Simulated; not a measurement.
# B4Ru2, a composed functional: a self-consistent calculation at fixed positions

Program: an electronic-structure code (development build), plane waves with its own PAW datasets. The cell is strained, with displaced atoms. It was generated, and needn't be a real material.

## Input

Lengths are in Å, energies in eV and positions fractional. Keys for the starting density, mixing and convergence are left out.

```yaml
crystal:
  lattice:
    - [4.636229, -0.072148, 0.009041]
    - [-0.0445, 2.940921, -0.045509]
    - [0.007873, -0.064252, 4.075238]
  atoms:
    - { symbol: B, position: [0.045439, 0.274119, 0.635241] }
    - { symbol: B, position: [0.423372, 0.218541, 0.637019] }
    - { symbol: B, position: [0.546691, 0.751455, 0.374997] }
    - { symbol: B, position: [0.91845, 0.752939, 0.346916] }
    - { symbol: Ru, position: [0.240017, 0.2696, 0.141565] }
    - { symbol: Ru, position: [0.742937, 0.729779, 0.870779] }
kpoints:
  mp_grid: { grid: [2, 4, 3], shift: [0, 0, 0] }
magnetization:
  spin_polarized: false
scf:
  occupations: { method: methfessel_paxton, width: 0.2735 }
hamiltonian:
  pseudopotentials: { kind: paw }
  xc: { exchange: pbesol, correlation: pbesol, exx: { coeff: 0.388 } }
basis:
  ecutwfc: 420
```

## Result

The hybrid ran on the mesh above. Its free energy and density were then corrected to a 4×6×5 mesh, by adding the change that a PBEsol run showed between the two meshes.

- Free energy: -12310.5541 eV per cell, -2051.7590 eV per atom (its zero depends on the PAW datasets)
- Valence electrons: 44
- k-points at the start of the run: 14
- Spin: not polarised

Electrons near each atom are the smooth valence density's integral over a sphere (radii in Å: B 1.15, Ru 1.40). The spheres may overlap, only waves up to 11 Å⁻¹ are summed, and the values aren't ionic charges.

| Atom | Electrons |
|---|---|
| B 1 | 3.16 |
| B 2 | 3.21 |
| B 3 | 3.27 |
| B 4 | 3.23 |
| Ru 5 | 15.66 |
| Ru 6 | 15.67 |

Long-wave Fourier components of the smooth valence density, as its integral over the cell times exp(-iG·r), in electrons:

| h k l | d, Å | Re | Im |
|---|---|---|---|
| 1 0 0 | 4.635 | 0.19 | 0.09 |
| 0 0 1 | 4.074 | 10.8 | -0.66 |
| 1 0 1 | 3.065 | -12.8 | -0.18 |
| 1 0 -1 | 3.055 | 13.4 | 1.37 |
| 0 1 0 | 2.939 | -2.28 | 0.06 |
| 1 -1 0 | 2.517 | 17.0 | 0.94 |
| 1 1 0 | 2.448 | -17.0 | -1.04 |
| 0 1 -1 | 2.419 | 7.39 | 0.42 |
| 0 1 1 | 2.349 | -9.73 | 0.48 |
| 2 0 0 | 2.317 | -12.1 | -1.08 |
| 1 -1 1 | 2.169 | 9.27 | -0.24 |
| 1 1 -1 | 2.121 | -8.55 | -0.59 |
| 1 -1 -1 | 2.115 | 6.38 | 0.68 |
| 1 1 1 | 2.076 | -6.05 | -0.06 |

This state isn't known to be the ground state.
